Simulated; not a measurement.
# Ru2F6, PBE with spin-orbit coupling: a self-consistent calculation at fixed positions

Program: an electronic-structure code (development build), plane waves with its own PAW datasets. The cell matches entry 2310598 of the Crystallography Open Database, at 1.003 times its volume per atom.

## Input

Lengths are in Å, energies in eV and positions fractional. Keys for the starting density, mixing and convergence are left out.

```yaml
crystal:
  lattice:
    - [0.0, -2.798405, 4.10952]
    - [2.283034, -1.618267, -4.10952]
    - [3.130643, 1.618267, 4.10952]
  atoms:
    - { symbol: Ru, position: [0.0, 0.0, 0.0], spin: 2, spin_axis: [-0.8076, -0.26579, -0.52644] }
    - { symbol: Ru, position: [0.5, 0.5, 0.5], spin: 2, spin_axis: [-0.8076, -0.26579, -0.52644] }
    - { symbol: F, position: [0.4, 0.9, 0.75] }
    - { symbol: F, position: [0.1, 0.25, 0.75] }
    - { symbol: F, position: [0.75, 0.6, 0.75] }
    - { symbol: F, position: [0.6, 0.1, 0.25] }
    - { symbol: F, position: [0.9, 0.75, 0.25] }
    - { symbol: F, position: [0.25, 0.4, 0.25] }
kpoints:
  mp_grid: { grid: [5, 5, 4], shift: [0.5, 0.5, 0.0] }
magnetization:
  noncollinear: true
  spin_orbit: true
scf:
  occupations: { method: cold, width: 0.0516 }
hamiltonian:
  pseudopotentials: { kind: paw_fr }
  xc: pbe
basis:
  ecutwfc: 420
```

## Result

- Free energy: -16606.6426 eV per cell, -2075.8303 eV per atom (its zero depends on the PAW datasets)
- Energy extrapolated to zero smearing: -16606.6437 eV per cell
- Valence electrons: 74
- k-points at the start of the run: 51
- Spin: spinor wavefunctions
- Total spin moment of the cell: about (-1.6, -0.8, -0.7) μB

Electrons near each atom are the smooth valence density's integral over a sphere (radii in Å: Ru 1.40, F 0.96). The spheres may overlap, only waves up to 11 Å⁻¹ are summed, and the values aren't ionic charges. The spin moments are the program's own, under a smooth weight round each atom that overlaps its neighbours', so an atom can show some of a neighbour's spin and they needn't add up to the total.

| Atom | Electrons | Spin moment (x, y, z), μB |
|---|---|---|
| Ru 1 | 15.47 | -0.57, -0.29, -0.24 |
| Ru 2 | 15.47 | -0.57, -0.30, -0.24 |
| F 3 | 6.73 | -0.11, -0.06, -0.05 |
| F 4 | 6.73 | -0.11, -0.06, -0.05 |
| F 5 | 6.73 | -0.11, -0.06, -0.05 |
| F 6 | 6.73 | -0.11, -0.06, -0.05 |
| F 7 | 6.73 | -0.11, -0.06, -0.05 |
| F 8 | 6.73 | -0.11, -0.06, -0.05 |

Long-wave Fourier components of the smooth valence density, as its integral over the cell times exp(-iG·r), in electrons:

| h k l | d, Å | Re | Im |
|---|---|---|---|
| 1 0 1 | 3.651 | 24.0 | 0.00 |
| 1 -1 0 | 3.651 | 23.9 | 0.00 |
| 0 1 -1 | 3.651 | 24.0 | 0.00 |
| 1 0 -1 | 2.689 | 15.4 | 0.00 |
| 0 1 1 | 2.689 | 15.4 | 0.00 |
| 1 -1 2 | 2.689 | 15.4 | 0.00 |
| 1 1 0 | 2.486 | 1.48 | 0.00 |
| 2 -1 1 | 2.486 | 1.47 | 0.00 |
| 1 -2 1 | 2.486 | 1.47 | 0.00 |
| 0 0 2 | 2.295 | -12.7 | 0.00 |
| 2 -1 0 | 2.186 | 22.2 | 0.00 |
| 1 1 -1 | 2.186 | -22.2 | 0.00 |
| 1 1 1 | 2.186 | 22.2 | 0.00 |
| 2 -1 2 | 2.186 | -22.2 | 0.00 |

This state isn't known to be the ground state.
